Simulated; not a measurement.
# TeClS3Cu2, a composed functional: a self-consistent calculation at fixed positions

Program: an electronic-structure code (development build), plane waves with its own PAW datasets. The cell is a crystal's, with a point defect. It was generated, and needn't be a real material.

## Input

Lengths are in Å, energies in eV and positions fractional. Keys for the starting density, mixing and convergence are left out.

```yaml
crystal:
  lattice:
    - [3.64921, 2.207541, 3.460066]
    - [-3.776488, 2.211158, 3.592964]
    - [-0.060506, -4.47963, 3.56386]
  atoms:
    - { symbol: Te, position: [0.249314, 0.2477, 0.253256] }
    - { symbol: Cl, position: [0.562091, 0.563038, 0.579548] }
    - { symbol: S, position: [0.985669, 0.450044, 0.97971] }
    - { symbol: S, position: [0.947448, 0.973745, 0.468241] }
    - { symbol: S, position: [0.471183, 0.972843, 0.977277] }
    - { symbol: Cu, position: [0.756162, 0.775428, 0.187497] }
    - { symbol: Cu, position: [0.203713, 0.763042, 0.767814] }
kpoints:
  mp_grid: { grid: [4, 3, 3], shift: [0.0, 0.5, 0.0] }
magnetization:
  spin_polarized: false
scf:
  occupations: { method: fermi_dirac }
  lower_state_search: "off"
hamiltonian:
  pseudopotentials: { kind: paw }
  xc: { exchange: { rpw86: 0.3, slater: 0.7 }, correlation: pbe }
total_charge: -1
basis:
  ecutwfc: 420
```

## Result

- Free energy: -23629.2260 eV per cell, -3375.6037 eV per atom (its zero depends on the PAW datasets)
- Energy extrapolated to zero smearing: -23629.2239 eV per cell
- Valence electrons: 80
- k-points at the start of the run: 19
- Spin: not polarised

Electrons near each atom are the smooth valence density's integral over a sphere (radii in Å: Te 1.40, Cl 1.28, S 1.32, Cu 1.40). The spheres may overlap, only waves up to 11 Å⁻¹ are summed, and the values aren't ionic charges.

| Atom | Electrons |
|---|---|
| Te 1 | 14.09 |
| Cl 2 | 6.17 |
| S 3 | 5.33 |
| S 4 | 5.21 |
| S 5 | 5.34 |
| Cu 6 | 18.57 |
| Cu 7 | 18.46 |

Long-wave Fourier components of the smooth valence density, as its integral over the cell times exp(-iG·r), in electrons:

| h k l | d, Å | Re | Im |
|---|---|---|---|
| 0 0 1 | 5.688 | 8.02 | -8.90 |
| 0 1 0 | 5.603 | 3.93 | 23.6 |
| 1 0 0 | 5.447 | 4.87 | -9.07 |
| 0 1 1 | 4.183 | -12.0 | 1.29 |
| 1 1 0 | 4.134 | -11.7 | 1.94 |
| 1 0 1 | 4.058 | 19.6 | 2.62 |
| 0 1 -1 | 3.825 | 14.4 | 9.28 |
| 1 0 -1 | 3.820 | -17.0 | 0.46 |
| 1 -1 0 | 3.711 | 12.8 | -2.61 |
| 1 1 1 | 3.537 | -14.0 | 40.0 |
| 1 1 -1 | 3.179 | -15.1 | -37.4 |
| 1 -1 -1 | 3.134 | -14.4 | 36.6 |
| 1 -1 1 | 3.083 | -0.32 | -35.9 |
| 0 0 2 | 2.844 | -24.3 | -7.13 |

This state isn't known to be the ground state.
